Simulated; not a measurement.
# C6H6, r2SCAN: a self-consistent calculation at fixed positions

Program: an electronic-structure code (development build), plane waves with its own PAW datasets. The system is an isolated atom, molecule or cluster in a periodic box.

## Input

Lengths are in Å, energies in eV and positions fractional. Keys for the starting density, mixing and convergence are left out.

```yaml
crystal:
  lattice:
    - [15.299672, 0.0, 0.0]
    - [0.0, 16.59539, 0.0]
    - [0.0, 0.0, 15.207586]
  atoms:
    - { symbol: C, position: [0.547966478, 0.454620785, 0.565028662] }
    - { symbol: C, position: [0.566533266, 0.538625282, 0.549078575] }
    - { symbol: C, position: [0.521291168, 0.578126601, 0.49028274] }
    - { symbol: C, position: [0.452869993, 0.542988182, 0.438285742] }
    - { symbol: C, position: [0.433853306, 0.464010287, 0.452205868] }
    - { symbol: C, position: [0.48071848, 0.418137669, 0.512252721] }
    - { symbol: H, position: [0.579072673, 0.420852433, 0.612067592] }
    - { symbol: H, position: [0.61440248, 0.564623196, 0.590445123] }
    - { symbol: H, position: [0.535315873, 0.644508775, 0.478218042] }
    - { symbol: H, position: [0.420150442, 0.576985681, 0.387932408] }
    - { symbol: H, position: [0.38559752, 0.434563925, 0.408589016] }
    - { symbol: H, position: [0.469236673, 0.355491225, 0.521557174] }
kpoints:
  mp_grid: { grid: [1, 1, 1], shift: [0.0, 0.0, 0.0] }
magnetization:
  spin_polarized: false
scf:
  occupations: { method: fermi_dirac }
  lower_state_search: "off"
hamiltonian:
  pseudopotentials: { kind: paw }
  xc: r2scan
basis:
  ecutwfc: 500
```

## Result

- Free energy: -1605.2824 eV per cell, -133.7735 eV per atom (its zero depends on the PAW datasets)
- Energy extrapolated to zero smearing: -1605.2824 eV per cell
- Valence electrons: 30
- k-points at the start of the run: 1
- Spin: not polarised

Electrons near each atom are the smooth valence density's integral over a sphere (radii in Å: C 1.06, H 0.66). The spheres may overlap, only waves up to 11 Å⁻¹ are summed, and the values aren't ionic charges.

| Atom | Electrons |
|---|---|
| C 1 | 4.60 |
| C 2 | 4.82 |
| C 3 | 4.75 |
| C 4 | 4.70 |
| C 5 | 4.75 |
| C 6 | 4.66 |
| H 7 | 0.96 |
| H 8 | 0.92 |
| H 9 | 0.83 |
| H 10 | 0.89 |
| H 11 | 0.86 |
| H 12 | 0.91 |

Long-wave Fourier components of the smooth valence density, as its integral over the cell times exp(-iG·r), in electrons:

| h k l | d, Å | Re | Im |
|---|---|---|---|
| 0 1 0 | 16.595 | -26.9 | -0.09 |
| 1 0 0 | 15.300 | -27.5 | 0.10 |
| 0 0 1 | 15.208 | -27.6 | 0.16 |
| 1 1 0 | 11.249 | 23.7 | 0.02 |
| 1 -1 0 | 11.249 | 25.6 | -0.17 |
| 0 1 1 | 11.212 | 25.6 | -0.06 |
| 0 1 -1 | 11.212 | 23.8 | 0.20 |
| 1 0 1 | 10.786 | 22.5 | -0.24 |
| 1 0 -1 | 10.786 | 28.3 | 0.07 |
| 1 1 1 | 9.044 | -20.0 | 0.12 |
| 1 1 -1 | 9.044 | -23.5 | -0.15 |
| 1 -1 1 | 9.044 | -20.1 | 0.26 |
| 1 -1 -1 | 9.044 | -27.2 | 0.02 |
| 0 2 0 | 8.298 | 18.9 | 0.10 |

This state isn't known to be the ground state.
